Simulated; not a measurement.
# Sr3O7Ti2, PBE +U: a self-consistent calculation at fixed positions

Program: an electronic-structure code (development build), plane waves with its own PAW datasets. The cell matches entry 1530317 of the Crystallography Open Database, at 1.018 times its volume per atom.

## Input

Lengths are in Å, energies in eV and positions fractional. Keys for the starting density, mixing and convergence are left out.

```yaml
crystal:
  lattice:
    - [-1.96115289, 1.96115289, 10.26096922]
    - [1.96115289, -1.96115289, 10.26096922]
    - [1.96115289, 1.96115289, -10.26096922]
  atoms:
    - { symbol: Sr, position: [0.5, 0.5, 0.0] }
    - { symbol: O, position: [0.0, 0.0, 0.0] }
    - { symbol: Sr, position: [0.315, 0.315, 0.0] }
    - { symbol: Sr, position: [0.685, 0.685, 0.0] }
    - { symbol: O, position: [0.19, 0.19, 0.0] }
    - { symbol: O, position: [0.81, 0.81, 0.0] }
    - { symbol: O, position: [0.595, 0.095, 0.5] }
    - { symbol: O, position: [0.095, 0.595, 0.5] }
    - { symbol: O, position: [0.405, 0.905, 0.5] }
    - { symbol: O, position: [0.905, 0.405, 0.5] }
    - { symbol: Ti, position: [0.095, 0.095, 0.0] }
    - { symbol: Ti, position: [0.905, 0.905, 0.0] }
kpoints:
  mp_grid: { grid: [5, 5, 6], shift: [0.0, 0.0, 0.0] }
magnetization:
  spin_polarized: true
scf:
  occupations: { method: fermi_dirac }
hamiltonian:
  pseudopotentials: { kind: paw }
  xc: pbe
  hubbard:
    projectors: all-electron-ortho-atomic
    sites: [{ species: Ti, l: d, u_eff: 1.87 }]
basis:
  ecutwfc: 420
```

## Result

- Free energy: -19620.4407 eV per cell, -1635.0367 eV per atom (its zero depends on the PAW datasets)
- Energy extrapolated to zero smearing: -19620.4407 eV per cell
- Valence electrons: 96
- k-points at the start of the run: 48
- Spin: collinear, with every site's spin moment under 0.01 μB

Electrons near each atom are the smooth valence density's integral over a sphere (radii in Å: Sr 1.40, O 0.95, Ti 1.40). The spheres may overlap, only waves up to 11 Å⁻¹ are summed, and the values aren't ionic charges.

| Atom | Electrons |
|---|---|
| Sr 1 | 8.06 |
| O 2 | 5.75 |
| Sr 3 | 8.07 |
| Sr 4 | 8.07 |
| O 5 | 5.66 |
| O 6 | 5.66 |
| O 7 | 5.75 |
| O 8 | 5.75 |
| O 9 | 5.75 |
| O 10 | 5.75 |
| Ti 11 | 12.01 |
| Ti 12 | 12.01 |

Long-wave Fourier components of the smooth valence density, as its integral over the cell times exp(-iG·r), in electrons:

| h k l | d, Å | Re | Im |
|---|---|---|---|
| 1 1 -1 | 10.261 | 10.9 | 0.00 |
| 2 2 -2 | 5.130 | -17.7 | 0.00 |
| 0 1 0 | 3.853 | 12.2 | 0.00 |
| 0 1 -1 | 3.853 | 12.2 | 0.00 |
| 1 0 0 | 3.853 | 12.2 | 0.00 |
| 1 0 -1 | 3.853 | 12.2 | 0.00 |
| 3 3 -3 | 3.420 | -6.96 | 0.00 |
| 2 1 -2 | 3.403 | -2.69 | 0.00 |
| 1 2 -2 | 3.403 | -2.69 | 0.00 |
| 1 2 -1 | 3.403 | -2.69 | 0.00 |
| 2 1 -1 | 3.403 | -2.69 | 0.00 |
| 2 3 -3 | 2.836 | -12.8 | 0.00 |
| 3 2 -3 | 2.836 | -12.8 | 0.00 |
| 2 3 -2 | 2.836 | -12.8 | 0.00 |

This state isn't known to be the ground state.
